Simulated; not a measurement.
# Ce2Cd2Ge2, PBE: a self-consistent calculation at fixed positions

Program: an electronic-structure code (development build), plane waves with its own PAW datasets. The cell is a known structure type with other elements put in, at an estimated volume. It was generated, and needn't be a real material.

## Input

Lengths are in Å, energies in eV and positions fractional. Keys for the starting density, mixing and convergence are left out.

```yaml
crystal:
  lattice:
    - [2.334927, 4.04421, 0.0]
    - [-2.334927, 4.04421, 0.0]
    - [0.0, 0.0, 7.924016]
  atoms:
    - { symbol: Ce, position: [0.0, 0.0, 0.25] }
    - { symbol: Ce, position: [0.0, 0.0, 0.75] }
    - { symbol: Cd, position: [0.3333, 0.3334, 0.0052] }
    - { symbol: Cd, position: [0.6666, 0.6667, 0.5052] }
    - { symbol: Ge, position: [0.3333, 0.3334, 0.4547] }
    - { symbol: Ge, position: [0.6666, 0.6667, 0.9547] }
kpoints:
  mp_grid: { grid: [5, 5, 3], shift: [0.0, 0.0, 0.5] }
magnetization:
  spin_polarized: false
scf:
  occupations: { method: cold, width: 0.0343 }
  lower_state_search: "off"
hamiltonian:
  pseudopotentials: { kind: paw }
  xc: pbe
basis:
  ecutwfc: 420
```

## Result

- Free energy: -38252.2011 eV per cell, -6375.3669 eV per atom (its zero depends on the PAW datasets)
- Energy extrapolated to zero smearing: -38252.2015 eV per cell
- Valence electrons: 92
- k-points at the start of the run: 24
- Spin: not polarised

Electrons near each atom are the smooth valence density's integral over a sphere (radii in Å: Ce 1.40, Cd 1.40, Ge 1.40). The spheres may overlap, only waves up to 11 Å⁻¹ are summed, and the values aren't ionic charges.

| Atom | Electrons |
|---|---|
| Ce 1 | 9.30 |
| Ce 2 | 9.30 |
| Cd 3 | 18.87 |
| Cd 4 | 18.87 |
| Ge 5 | 12.93 |
| Ge 6 | 12.93 |

Long-wave Fourier components of the smooth valence density, as the integral over the cell of the density times exp(-iG·r), in electrons:

| h k l | d, Å | Re | Im |
|---|---|---|---|
| 0 1 0 | 4.044 | -13.5 | 0.01 |
| 1 0 0 | 4.044 | -13.5 | -0.01 |
| 1 1 0 | 4.044 | -13.5 | 0.00 |
| 0 0 2 | 3.962 | 36.6 | 9.97 |
| 0 1 1 | 3.602 | -6.01 | -8.21 |
| 0 1 -1 | 3.602 | 6.01 | -8.22 |
| 1 0 1 | 3.602 | -6.01 | -8.22 |
| 1 0 -1 | 3.602 | 6.01 | -8.21 |
| 1 1 1 | 3.602 | 6.01 | 8.22 |
| 1 1 -1 | 3.602 | -6.01 | 8.22 |
| 0 1 2 | 2.830 | -28.8 | -4.17 |
| 0 1 -2 | 2.830 | -28.8 | 4.18 |
| 1 0 2 | 2.830 | -28.8 | -4.18 |
| 1 0 -2 | 2.830 | -28.8 | 4.17 |

This state isn't known to be the ground state. Spin polarisation was switched off, and a magnetic state may lie much lower.
